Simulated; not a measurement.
# Sc2Cr2O2Bi2, r2SCAN: a self-consistent calculation at fixed positions

Program: an electronic-structure code (development build), plane waves with its own PAW datasets. The cell is a known structure type with other elements put in, at an estimated volume. It was generated, and needn't be a real material.

## Input

Lengths are in Å, energies in eV and positions fractional. Keys for the starting density, mixing and convergence are left out.

```yaml
crystal:
  lattice:
    - [1.83485361, 3.178053, 0.0]
    - [-1.83485361, 3.178053, 0.0]
    - [0.0, -2.118702, 11.30064919]
  atoms:
    - { symbol: Sc, position: [0.0, 0.0, 0.0] }
    - { symbol: Sc, position: [0.5, 0.5, 0.5] }
    - { symbol: Cr, position: [0.73919, 0.73919, 0.21757] }
    - { symbol: Cr, position: [0.26081, 0.26081, 0.78243] }
    - { symbol: O, position: [0.19972, 0.19972, 0.59916] }
    - { symbol: O, position: [0.80028, 0.80028, 0.40084] }
    - { symbol: Bi, position: [0.61816, 0.61816, 0.85448] }
    - { symbol: Bi, position: [0.38184, 0.38184, 0.14552] }
kpoints:
  mp_grid: { grid: [6, 6, 2], shift: [0.5, 0.5, 0.0] }
magnetization:
  spin_polarized: false
scf:
  occupations: { method: cold, width: 0.2943 }
  lower_state_search: "off"
hamiltonian:
  pseudopotentials: { kind: paw }
  xc: r2scan
basis:
  ecutwfc: 500
```

## Result

- Free energy: -36999.9437 eV per cell, -4624.9930 eV per atom (its zero depends on the PAW datasets)
- Energy extrapolated to zero smearing: -36999.9479 eV per cell
- Valence electrons: 92
- k-points at the start of the run: 24
- Spin: not polarised

Electrons near each atom are the smooth valence density's integral over a sphere (radii in Å: Sc 1.40, Cr 1.40, O 0.95, Bi 1.40). The spheres may overlap, only waves up to 11 Å⁻¹ are summed, and the values aren't ionic charges.

| Atom | Electrons |
|---|---|
| Sc 1 | 10.09 |
| Sc 2 | 9.14 |
| Cr 3 | 14.26 |
| Cr 4 | 14.26 |
| O 5 | 5.61 |
| O 6 | 5.61 |
| Bi 7 | 13.80 |
| Bi 8 | 13.80 |

Long-wave Fourier components of the smooth valence density, as its integral over the cell times exp(-iG·r), in electrons:

| h k l | d, Å | Re | Im |
|---|---|---|---|
| 0 0 1 | 11.301 | 13.4 | 0.00 |
| 0 0 2 | 5.650 | -7.23 | 0.00 |
| 0 0 3 | 3.767 | -27.4 | 0.00 |
| 1 0 0 | 3.164 | -10.5 | 0.00 |
| 0 1 0 | 3.164 | -10.5 | 0.00 |
| 1 1 -1 | 3.164 | -10.5 | 0.00 |
| 1 0 -1 | 3.124 | -12.3 | 0.00 |
| 0 1 -1 | 3.124 | -12.3 | 0.00 |
| 1 1 0 | 3.124 | -12.3 | 0.00 |
| 0 1 1 | 2.976 | 17.7 | 0.00 |
| 1 0 1 | 2.976 | 17.7 | 0.00 |
| 1 1 -2 | 2.976 | 17.7 | 0.00 |
| 1 0 -2 | 2.878 | 15.4 | 0.00 |
| 0 1 -2 | 2.878 | 15.4 | 0.00 |

This state isn't known to be the ground state.
